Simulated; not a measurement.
# K2Au3Sb2, a composed functional: a self-consistent calculation at fixed positions

Program: an electronic-structure code (development build), plane waves with its own PAW datasets. The cell is a crystal's, with a point defect. It was generated, and needn't be a real material.

## Input

Lengths are in Å, energies in eV and positions fractional. Keys for the starting density, mixing and convergence are left out.

```yaml
crystal:
  lattice:
    - [6.368337, 0.01297, -0.040101]
    - [-3.172936, 5.463434, 0.000898]
    - [-3.226836, 1.791225, 7.220195]
  atoms:
    - { symbol: K, position: [0.492095, 0.487209, 0.501455] }
    - { symbol: Au, position: [0.50176, 0.009104, 0.997614] }
    - { symbol: Au, position: [0.005152, 0.4984, 0.003112] }
    - { symbol: Au, position: [0.489509, 0.497575, 0.000476] }
    - { symbol: Sb, position: [0.236692, 0.752822, 0.726344] }
    - { symbol: Sb, position: [0.749577, 0.24086, 0.2624] }
    - { symbol: K, position: [0.073063, 0.917272, 0.237665] }
kpoints:
  mp_grid: { grid: [4, 4, 3], shift: [0.5, 0.5, 0.5] }
magnetization:
  spin_polarized: false
scf:
  occupations: { method: methfessel_paxton, width: 0.0126 }
  lower_state_search: "off"
hamiltonian:
  pseudopotentials: { kind: paw }
  xc: { exchange: rpbe, correlation: vwn5 }
basis:
  ecutwfc: 420
```

## Result

- Free energy: -56004.8299 eV per cell, -8000.6900 eV per atom (its zero depends on the PAW datasets)
- Energy extrapolated to zero smearing: -56004.8299 eV per cell
- Valence electrons: 105
- k-points at the start of the run: 24
- Spin: not polarised

Electrons near each atom are the smooth valence density's integral over a sphere (radii in Å: K 1.40, Au 1.40, Sb 1.40). The spheres may overlap, only waves up to 11 Å⁻¹ are summed, and the values aren't ionic charges.

| Atom | Electrons |
|---|---|
| K 1 | 7.79 |
| Au 2 | 17.87 |
| Au 3 | 17.85 |
| Au 4 | 17.86 |
| Sb 5 | 13.19 |
| Sb 6 | 13.26 |
| K 7 | 7.84 |

Long-wave Fourier components of the smooth valence density, as its integral over the cell times exp(-iG·r), in electrons:

| h k l | d, Å | Re | Im |
|---|---|---|---|
| 0 0 1 | 7.206 | 42.0 | -7.93 |
| 1 -1 -1 | 5.334 | -16.2 | 4.35 |
| 1 0 0 | 5.324 | -15.8 | -4.83 |
| 0 1 0 | 5.311 | -16.1 | 1.62 |
| 1 0 -1 | 4.940 | -29.4 | 5.24 |
| 1 -1 0 | 4.883 | -29.0 | -5.70 |
| 0 1 1 | 4.867 | -28.9 | -7.17 |
| 1 -1 -2 | 3.867 | 10.4 | 5.02 |
| 0 1 -1 | 3.858 | 10.4 | 3.97 |
| 1 0 1 | 3.832 | 10.6 | -5.36 |
| 0 0 2 | 3.603 | 20.6 | -2.71 |
| 1 0 -2 | 3.426 | -19.4 | 2.38 |
| 1 -1 1 | 3.385 | -18.9 | -2.31 |
| 0 1 2 | 3.380 | -19.0 | -3.52 |

This state isn't known to be the ground state.
